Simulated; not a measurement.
# Sn2Ti8Te6, LDA: a self-consistent calculation at fixed positions

Program: an electronic-structure code (development build), plane waves with its own PAW datasets. The cell is a known structure type with other elements put in, at an estimated volume. It was generated, and needn't be a real material.

## Input

Lengths are in Å, energies in eV and positions fractional. Keys for the starting density, mixing and convergence are left out.

```yaml
crystal:
  lattice:
    - [0.0, 7.956407, 0.0]
    - [7.956407, 0.0, 0.0]
    - [3.978204, 3.978204, -5.876359]
  atoms:
    - { symbol: Sn, position: [0.0, 0.0, 0.0] }
    - { symbol: Sn, position: [0.5, 0.5, 0.0] }
    - { symbol: Ti, position: [0.7818, 0.2818, 0.728] }
    - { symbol: Ti, position: [0.2818, 0.4902, 0.728] }
    - { symbol: Ti, position: [0.4902, 0.9902, 0.728] }
    - { symbol: Ti, position: [0.9902, 0.7818, 0.728] }
    - { symbol: Ti, position: [0.7182, 0.5098, 0.272] }
    - { symbol: Ti, position: [0.2182, 0.7182, 0.272] }
    - { symbol: Ti, position: [0.0098, 0.2182, 0.272] }
    - { symbol: Ti, position: [0.5098, 0.0098, 0.272] }
    - { symbol: Te, position: [0.834, 0.334, 0.0] }
    - { symbol: Te, position: [0.334, 0.166, 0.0] }
    - { symbol: Te, position: [0.166, 0.666, 0.0] }
    - { symbol: Te, position: [0.666, 0.834, 0.0] }
    - { symbol: Te, position: [0.25, 0.25, 0.5] }
    - { symbol: Te, position: [0.75, 0.75, 0.5] }
kpoints:
  mp_grid: { grid: [3, 3, 3], shift: [0.0, 0.0, 0.0] }
magnetization:
  spin_polarized: false
scf:
  occupations: { method: fermi_dirac }
  lower_state_search: "off"
hamiltonian:
  pseudopotentials: { kind: paw }
  xc: lda
basis:
  ecutwfc: 420
```

## Result

- Free energy: -72321.2813 eV per cell, -4520.0801 eV per atom (its zero depends on the PAW datasets)
- Energy extrapolated to zero smearing: -72320.8623 eV per cell
- Valence electrons: 220
- k-points at the start of the run: 6
- Spin: not polarised

Electrons near each atom are the smooth valence density's integral over a sphere (radii in Å: Sn 1.40, Ti 1.40, Te 1.40). The spheres may overlap, only waves up to 11 Å⁻¹ are summed, and the values aren't ionic charges.

| Atom | Electrons |
|---|---|
| Sn 1 | 12.39 |
| Sn 2 | 12.39 |
| Ti 3 | 10.69 |
| Ti 4 | 10.69 |
| Ti 5 | 10.69 |
| Ti 6 | 10.69 |
| Ti 7 | 10.69 |
| Ti 8 | 10.69 |
| Ti 9 | 10.69 |
| Ti 10 | 10.69 |
| Te 11 | 14.35 |
| Te 12 | 14.35 |
| Te 13 | 14.35 |
| Te 14 | 14.35 |
| Te 15 | 14.09 |
| Te 16 | 14.09 |

Long-wave Fourier components of the smooth valence density, as its integral over the cell times exp(-iG·r), in electrons:

| h k l | d, Å | Re | Im |
|---|---|---|---|
| 0 0 1 | 5.876 | 39.7 | 0.00 |
| 1 1 1 | 5.626 | 6.27 | 0.00 |
| 1 -1 0 | 5.626 | 6.27 | 0.00 |
| 1 1 0 | 4.064 | -11.2 | 0.00 |
| 1 1 2 | 4.064 | -11.2 | 0.00 |
| 1 -1 1 | 4.064 | -11.2 | 0.00 |
| 1 -1 -1 | 4.064 | -11.2 | 0.00 |
| 0 2 1 | 3.978 | 2.32 | 0.00 |
| 2 0 1 | 3.978 | 2.32 | 0.00 |
| 1 -2 -1 | 3.406 | -0.96 | 0.00 |
| 2 -1 1 | 3.406 | 0.96 | 0.00 |
| 1 2 1 | 3.406 | 0.96 | 0.00 |
| 1 -2 0 | 3.406 | -0.96 | 0.00 |
| 2 1 1 | 3.406 | -0.96 | 0.00 |

This state isn't known to be the ground state.
